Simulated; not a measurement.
# Cs2Y2Zn2Mg6, r2SCAN: a self-consistent calculation at fixed positions

Program: an electronic-structure code (development build), plane waves with its own PAW datasets. The cell is a known structure type with other elements put in, at an estimated volume. It was generated, and needn't be a real material.

## Input

Lengths are in Å, energies in eV and positions fractional. Keys for the starting density, mixing and convergence are left out.

```yaml
crystal:
  lattice:
    - [3.916443, 0.0, 0.0]
    - [1.958221, -7.460518, 0.0]
    - [0.0, 0.0, -10.366287]
  atoms:
    - { symbol: Cs, position: [0.74432, 0.51136, 0.75] }
    - { symbol: Cs, position: [0.25568, 0.48864, 0.25] }
    - { symbol: "Y", position: [0.0, 0.0, 0.0] }
    - { symbol: "Y", position: [0.0, 0.0, 0.5] }
    - { symbol: Zn, position: [0.46003, 0.07994, 0.75] }
    - { symbol: Zn, position: [0.53997, 0.92006, 0.25] }
    - { symbol: Mg, position: [0.37728, 0.24544, 0.94361] }
    - { symbol: Mg, position: [0.62272, 0.75456, 0.44361] }
    - { symbol: Mg, position: [0.62272, 0.75456, 0.05639] }
    - { symbol: Mg, position: [0.37728, 0.24544, 0.55639] }
    - { symbol: Mg, position: [0.0588, 0.8824, 0.75] }
    - { symbol: Mg, position: [0.9412, 0.1176, 0.25] }
kpoints:
  mp_grid: { grid: [5, 3, 2], shift: [0.0, 0.5, 0.0] }
magnetization:
  spin_polarized: false
scf:
  occupations: { method: fermi_dirac }
  lower_state_search: "off"
hamiltonian:
  pseudopotentials: { kind: paw }
  xc: r2scan
basis:
  ecutwfc: 500
```

## Result

- Free energy: -37291.5785 eV per cell, -3107.6315 eV per atom (its zero depends on the PAW datasets)
- Energy extrapolated to zero smearing: -37291.4940 eV per cell
- Valence electrons: 124
- k-points at the start of the run: 16
- Spin: not polarised

Electrons near each atom are the smooth valence density's integral over a sphere (radii in Å: Cs 1.40, Y 1.40, Zn 1.40, Mg 1.40). The spheres may overlap, only waves up to 11 Å⁻¹ are summed, and the values aren't ionic charges.

| Atom | Electrons |
|---|---|
| Cs 1 | 6.75 |
| Cs 2 | 6.75 |
| Y 3 | 9.13 |
| Y 4 | 9.13 |
| Zn 5 | 11.54 |
| Zn 6 | 11.54 |
| Mg 7 | 9.09 |
| Mg 8 | 9.09 |
| Mg 9 | 9.09 |
| Mg 10 | 9.09 |
| Mg 11 | 9.18 |
| Mg 12 | 9.18 |

Long-wave Fourier components of the smooth valence density, as its integral over the cell times exp(-iG·r), in electrons:

| h k l | d, Å | Re | Im |
|---|---|---|---|
| 0 1 0 | 7.460 | 39.1 | 0.00 |
| 0 1 1 | 6.055 | 9.88 | 0.00 |
| 0 1 -1 | 6.055 | -9.88 | 0.00 |
| 0 0 2 | 5.183 | -7.37 | 0.00 |
| 0 1 2 | 4.257 | -4.36 | 0.00 |
| 0 1 -2 | 4.257 | -4.36 | 0.00 |
| 1 0 0 | 3.788 | -13.3 | 0.00 |
| 1 1 0 | 3.788 | -13.3 | 0.00 |
| 0 2 0 | 3.730 | 1.84 | 0.00 |
| 1 0 1 | 3.558 | 9.29 | 0.00 |
| 1 0 -1 | 3.558 | -9.29 | 0.00 |
| 1 1 1 | 3.558 | -9.29 | 0.00 |
| 1 1 -1 | 3.558 | 9.29 | 0.00 |
| 0 2 1 | 3.510 | 2.29 | 0.00 |

This state isn't known to be the ground state.
